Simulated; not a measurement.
# GaTi7O16, PBE +U: a self-consistent calculation at fixed positions

Program: an electronic-structure code (development build), plane waves with its own PAW datasets. The cell is a crystal's, with a point defect. It was generated, and needn't be a real material.

## Input

Lengths are in Å, energies in eV and positions fractional. Keys for the starting density, mixing and convergence are left out.

```yaml
crystal:
  lattice:
    - [4.58928098, 4.58928098, 0.0]
    - [-4.58928098, 4.58928098, 0.0]
    - [0.0, 0.0, 5.92017246]
  atoms:
    - { symbol: Ga, position: [0.014298983, 0.0, 0.0] }
    - { symbol: Ti, position: [0.0, 0.0, 0.5] }
    - { symbol: Ti, position: [0.5, 0.5, 0.0] }
    - { symbol: Ti, position: [0.5, 0.5, 0.5] }
    - { symbol: Ti, position: [0.490954094, 0.0, 0.262140262] }
    - { symbol: Ti, position: [0.490954094, 0.0, 0.737859738] }
    - { symbol: Ti, position: [0.0, 0.5, 0.25] }
    - { symbol: Ti, position: [0.0, 0.5, 0.75] }
    - { symbol: O, position: [0.313720946, 0.0, 0.0] }
    - { symbol: O, position: [0.304, 0.0, 0.5] }
    - { symbol: O, position: [0.804, 0.5, 0.0] }
    - { symbol: O, position: [0.804, 0.5, 0.5] }
    - { symbol: O, position: [0.686279054, 0.0, 0.0], spin: 1.0 }
    - { symbol: O, position: [0.696, 0.0, 0.5] }
    - { symbol: O, position: [0.196, 0.5, 0.0] }
    - { symbol: O, position: [0.196, 0.5, 0.5] }
    - { symbol: O, position: [0.5, 0.696, 0.25] }
    - { symbol: O, position: [0.5, 0.696, 0.75] }
    - { symbol: O, position: [0.0, 0.202336281, 0.258081991] }
    - { symbol: O, position: [0.0, 0.202336281, 0.741918009] }
    - { symbol: O, position: [0.5, 0.304, 0.25] }
    - { symbol: O, position: [0.5, 0.304, 0.75] }
    - { symbol: O, position: [0.0, 0.797663719, 0.258081991] }
    - { symbol: O, position: [0.0, 0.797663719, 0.741918009] }
kpoints:
  mp_grid: { grid: [3, 3, 3], shift: [0.5, 0.5, 0.5] }
magnetization:
  spin_polarized: true
scf:
  occupations: { method: fermi_dirac }
hamiltonian:
  pseudopotentials: { kind: paw }
  xc: pbe
  hubbard:
    projectors: all-electron-ortho-atomic
    sites: [{ species: O, l: p, u_eff: 7.26 }]
basis:
  ecutwfc: 420
```

## Result

- Free energy: -30338.1470 eV per cell, -1264.0895 eV per atom (its zero depends on the PAW datasets)
- Energy extrapolated to zero smearing: -30338.1470 eV per cell
- Valence electrons: 193
- k-points at the start of the run: 8
- Spin: collinear
- Total spin moment of the cell: about 1.0 μB

Electrons near each atom are the smooth valence density's integral over a sphere (radii in Å: Ga 1.40, Ti 1.40, O 0.95). The spheres may overlap, only waves up to 11 Å⁻¹ are summed, and the values aren't ionic charges. The spin moments are the program's own, from other spheres that don't overlap.

| Atom | Electrons | Spin moment, μB |
|---|---|---|
| Ga 1 | 12.52 | 0.00 |
| Ti 2 | 11.81 | 0.00 |
| Ti 3 | 11.75 | 0.00 |
| Ti 4 | 11.79 | 0.00 |
| Ti 5 | 11.92 | -0.01 |
| Ti 6 | 11.92 | -0.01 |
| Ti 7 | 11.89 | 0.00 |
| Ti 8 | 11.89 | 0.00 |
| O 9 | 5.86 | 0.01 |
| O 10 | 5.92 | 0.00 |
| O 11 | 5.86 | 0.00 |
| O 12 | 5.86 | 0.00 |
| O 13 | 5.56 | 0.81 |
| O 14 | 5.86 | 0.00 |
| O 15 | 5.85 | 0.00 |
| O 16 | 5.86 | 0.00 |
| O 17 | 5.85 | 0.02 |
| O 18 | 5.85 | 0.02 |
| O 19 | 5.85 | 0.00 |
| O 20 | 5.85 | 0.00 |
| O 21 | 5.85 | 0.02 |
| O 22 | 5.85 | 0.02 |
| O 23 | 5.85 | 0.00 |
| O 24 | 5.85 | 0.00 |

Long-wave Fourier components of the smooth valence density, as its integral over the cell times exp(-iG·r), in electrons:

| h k l | d, Å | Re | Im |
|---|---|---|---|
| 0 1 0 | 6.490 | 0.23 | 0.00 |
| 1 0 0 | 6.490 | 0.89 | -2.34 |
| 0 0 1 | 5.920 | -1.48 | 0.00 |
| 1 1 0 | 4.589 | 0.15 | -2.15 |
| 1 -1 0 | 4.589 | 0.15 | -2.15 |
| 0 1 1 | 4.374 | -0.27 | 0.00 |
| 0 1 -1 | 4.374 | -0.27 | 0.00 |
| 1 0 1 | 4.374 | 1.25 | -1.16 |
| 1 0 -1 | 4.374 | 1.25 | -1.16 |
| 1 1 1 | 3.627 | 2.11 | -1.06 |
| 1 1 -1 | 3.627 | 2.11 | -1.06 |
| 1 -1 1 | 3.627 | 2.11 | -1.06 |
| 1 -1 -1 | 3.627 | 2.11 | -1.06 |
| 0 2 0 | 3.245 | 68.4 | 0.00 |

This state isn't known to be the ground state.
